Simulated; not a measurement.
# FeF4Sr2, LDA with spin-orbit coupling: a self-consistent calculation at fixed positions

Program: an electronic-structure code (development build), plane waves with its own PAW datasets. The cell is a known structure type with other elements put in, at an estimated volume. It was generated, and needn't be a real material.

## Input

Lengths are in Å, energies in eV and positions fractional. Keys for the starting density, mixing and convergence are left out.

```yaml
crystal:
  lattice:
    - [0.0, 3.90357564, 0.0]
    - [3.90357564, 0.0, 0.0]
    - [1.95178732, 1.95178732, -6.37083725]
  atoms:
    - { symbol: Fe, position: [0.0, 0.0, 0.0], spin: 4, spin_axis: [0.28111, 0.28111, -0.91758] }
    - { symbol: F, position: [0.151, 0.151, 0.698] }
    - { symbol: F, position: [0.849, 0.849, 0.302] }
    - { symbol: Sr, position: [0.352, 0.352, 0.296] }
    - { symbol: Sr, position: [0.648, 0.648, 0.704] }
    - { symbol: F, position: [0.0, 0.5, 0.0] }
    - { symbol: F, position: [0.5, 0.0, 0.0] }
kpoints:
  mp_grid: { grid: [5, 5, 3], shift: [0.5, 0.5, 0.5] }
magnetization:
  noncollinear: true
  spin_orbit: true
scf:
  occupations: { method: gaussian, width: 0.0824 }
hamiltonian:
  pseudopotentials: { kind: paw_fr }
  xc: lda
basis:
  ecutwfc: 420
```

## Result

- Free energy: -14489.5107 eV per cell, -2069.9301 eV per atom (its zero depends on the PAW datasets)
- Energy extrapolated to zero smearing: -14489.5031 eV per cell
- Valence electrons: 64
- k-points at the start of the run: 24
- Spin: spinor wavefunctions
- Total spin moment of the cell: about (1.6, 1.6, -0.2) μB

Electrons near each atom are the smooth valence density's integral over a sphere (radii in Å: Fe 1.40, F 0.96, Sr 1.40). The spheres may overlap, only waves up to 11 Å⁻¹ are summed, and the values aren't ionic charges. The spin moments are the program's own, under a smooth weight round each atom that overlaps its neighbours', so an atom can show some of a neighbour's spin and they needn't add up to the total.

| Atom | Electrons | Spin moment (x, y, z), μB |
|---|---|---|
| Fe 1 | 16.67 | 1.98, 1.98, -0.22 |
| F 2 | 6.71 | 0.09, 0.09, -0.01 |
| F 3 | 6.71 | 0.09, 0.09, -0.01 |
| Sr 4 | 8.08 | -0.08, -0.08, 0.01 |
| Sr 5 | 8.08 | -0.08, -0.08, 0.01 |
| F 6 | 6.77 | 0.23, 0.23, -0.03 |
| F 7 | 6.77 | 0.23, 0.23, -0.03 |

Long-wave Fourier components of the smooth valence density, as its integral over the cell times exp(-iG·r), in electrons:

| h k l | d, Å | Re | Im |
|---|---|---|---|
| 0 0 1 | 6.371 | 19.0 | 0.00 |
| 0 1 0 | 3.732 | 12.8 | 0.00 |
| 1 0 0 | 3.732 | 12.8 | 0.00 |
| 0 1 1 | 3.732 | 12.8 | 0.00 |
| 1 0 1 | 3.732 | 12.8 | 0.00 |
| 0 0 2 | 3.185 | 5.92 | 0.00 |
| 0 1 -1 | 2.874 | 9.28 | 0.00 |
| 1 0 -1 | 2.874 | 9.28 | 0.00 |
| 0 1 2 | 2.874 | 9.28 | 0.00 |
| 1 0 2 | 2.874 | 9.28 | 0.00 |
| 1 -1 0 | 2.760 | 19.2 | 0.00 |
| 1 1 1 | 2.760 | 19.2 | 0.00 |
| 1 1 0 | 2.533 | -4.66 | 0.00 |
| 1 -1 1 | 2.533 | -4.66 | 0.00 |

This state isn't known to be the ground state.
